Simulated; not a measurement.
# Mg2F4, BLYP: a self-consistent calculation at fixed positions

Program: an electronic-structure code (development build), plane waves with its own PAW datasets. The cell matches entry 9007434 of the Crystallography Open Database, at 1.002 times its volume per atom.

## Input

Lengths are in Å, energies in eV and positions fractional. Keys for the starting density, mixing and convergence are left out.

```yaml
crystal:
  lattice:
    - [4.628354, 0.0, 0.0]
    - [0.0, 4.628354, 0.0]
    - [0.0, 0.0, 3.054213]
  atoms:
    - { symbol: Mg, position: [0.0, 0.0, 0.0] }
    - { symbol: Mg, position: [0.5, 0.5, 0.5] }
    - { symbol: F, position: [0.303, 0.303, 0.0] }
    - { symbol: F, position: [0.197, 0.803, 0.5] }
    - { symbol: F, position: [0.697, 0.697, 0.0] }
    - { symbol: F, position: [0.803, 0.197, 0.5] }
kpoints:
  mp_grid: { grid: [4, 4, 6], shift: [0.0, 0.0, 0.0] }
magnetization:
  spin_polarized: false
scf:
  occupations: { method: fermi_dirac }
  lower_state_search: "off"
hamiltonian:
  pseudopotentials: { kind: paw }
  xc: blyp
basis:
  ecutwfc: 420
```

## Result

- Free energy: -7107.8325 eV per cell, -1184.6387 eV per atom (its zero depends on the PAW datasets)
- Energy extrapolated to zero smearing: -7107.8325 eV per cell
- Valence electrons: 48
- k-points at the start of the run: 24
- Spin: not polarised

Electrons near each atom are the smooth valence density's integral over a sphere (radii in Å: Mg 1.40, F 0.96). The spheres may overlap, only waves up to 11 Å⁻¹ are summed, and the values aren't ionic charges.

| Atom | Electrons |
|---|---|
| Mg 1 | 9.86 |
| Mg 2 | 9.86 |
| F 3 | 6.78 |
| F 4 | 6.78 |
| F 5 | 6.78 |
| F 6 | 6.78 |

Long-wave Fourier components of the smooth valence density, as its integral over the cell times exp(-iG·r), in electrons:

| h k l | d, Å | Re | Im |
|---|---|---|---|
| 1 1 0 | 3.273 | 17.1 | 0.00 |
| 1 -1 0 | 3.273 | 17.1 | 0.00 |
| 0 1 1 | 2.549 | 6.63 | 0.00 |
| 0 1 -1 | 2.549 | 6.63 | 0.00 |
| 1 0 1 | 2.549 | 6.63 | 0.00 |
| 1 0 -1 | 2.549 | 6.63 | 0.00 |
| 0 2 0 | 2.314 | -1.95 | 0.00 |
| 2 0 0 | 2.314 | -1.95 | 0.00 |
| 1 1 1 | 2.233 | -16.1 | 0.00 |
| 1 1 -1 | 2.233 | -16.1 | 0.00 |
| 1 -1 1 | 2.233 | 16.1 | 0.00 |
| 1 -1 -1 | 2.233 | 16.1 | 0.00 |
| 1 2 0 | 2.070 | 9.76 | 0.00 |
| 1 -2 0 | 2.070 | -9.76 | 0.00 |

This state isn't known to be the ground state.
